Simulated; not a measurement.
# As2Nb2Rb2, PBE: a self-consistent calculation at fixed positions

Program: an electronic-structure code (development build), plane waves with its own PAW datasets. The cell is a known structure type with other elements put in, at an estimated volume. It was generated, and needn't be a real material.

## Input

Lengths are in Å, energies in eV and positions fractional. Keys for the starting density, mixing and convergence are left out.

```yaml
crystal:
  lattice:
    - [4.432004, 0.0, 0.0]
    - [0.0, 4.432004, 0.0]
    - [0.0, 0.0, 8.122654]
  atoms:
    - { symbol: As, position: [0.0, 0.5, 0.1884] }
    - { symbol: As, position: [0.5, 0.0, 0.8116] }
    - { symbol: Nb, position: [0.0, 0.0, 0.0] }
    - { symbol: Nb, position: [0.5, 0.5, 0.0] }
    - { symbol: Rb, position: [0.0, 0.5, 0.6434] }
    - { symbol: Rb, position: [0.5, 0.0, 0.3566] }
kpoints:
  mp_grid: { grid: [4, 4, 3], shift: [0.5, 0.5, 0.0] }
magnetization:
  spin_polarized: false
scf:
  occupations: { method: gaussian, width: 0.1724 }
  lower_state_search: "off"
hamiltonian:
  pseudopotentials: { kind: paw }
  xc: pbe
basis:
  ecutwfc: 420
```

## Result

- Free energy: -25352.9296 eV per cell, -4225.4883 eV per atom (its zero depends on the PAW datasets)
- Energy extrapolated to zero smearing: -25352.8808 eV per cell
- Valence electrons: 74
- k-points at the start of the run: 6
- Spin: not polarised

Electrons near each atom are the smooth valence density's integral over a sphere (radii in Å: As 1.40, Nb 1.40, Rb 1.40). The spheres may overlap, only waves up to 11 Å⁻¹ are summed, and the values aren't ionic charges.

| Atom | Electrons |
|---|---|
| As 1 | 14.26 |
| As 2 | 14.26 |
| Nb 3 | 11.27 |
| Nb 4 | 11.27 |
| Rb 5 | 7.50 |
| Rb 6 | 7.50 |

Long-wave Fourier components of the smooth valence density, as its integral over the cell times exp(-iG·r), in electrons:

| h k l | d, Å | Re | Im |
|---|---|---|---|
| 0 0 1 | 8.123 | 24.5 | 0.00 |
| 0 0 2 | 4.061 | -2.08 | 0.00 |
| 0 1 1 | 3.890 | 0.00 | 13.1 |
| 0 1 -1 | 3.890 | 0.00 | -13.1 |
| 1 0 1 | 3.890 | 0.00 | -13.1 |
| 1 0 -1 | 3.890 | 0.00 | 13.1 |
| 1 1 0 | 3.134 | -15.6 | 0.00 |
| 1 -1 0 | 3.134 | -15.6 | 0.00 |
| 0 1 2 | 2.994 | 0.00 | 22.1 |
| 0 1 -2 | 2.994 | 0.00 | -22.1 |
| 1 0 2 | 2.994 | 0.00 | -22.1 |
| 1 0 -2 | 2.994 | 0.00 | 22.1 |
| 1 1 1 | 2.924 | 10.8 | 0.00 |
| 1 1 -1 | 2.924 | 10.8 | 0.00 |

This state isn't known to be the ground state.
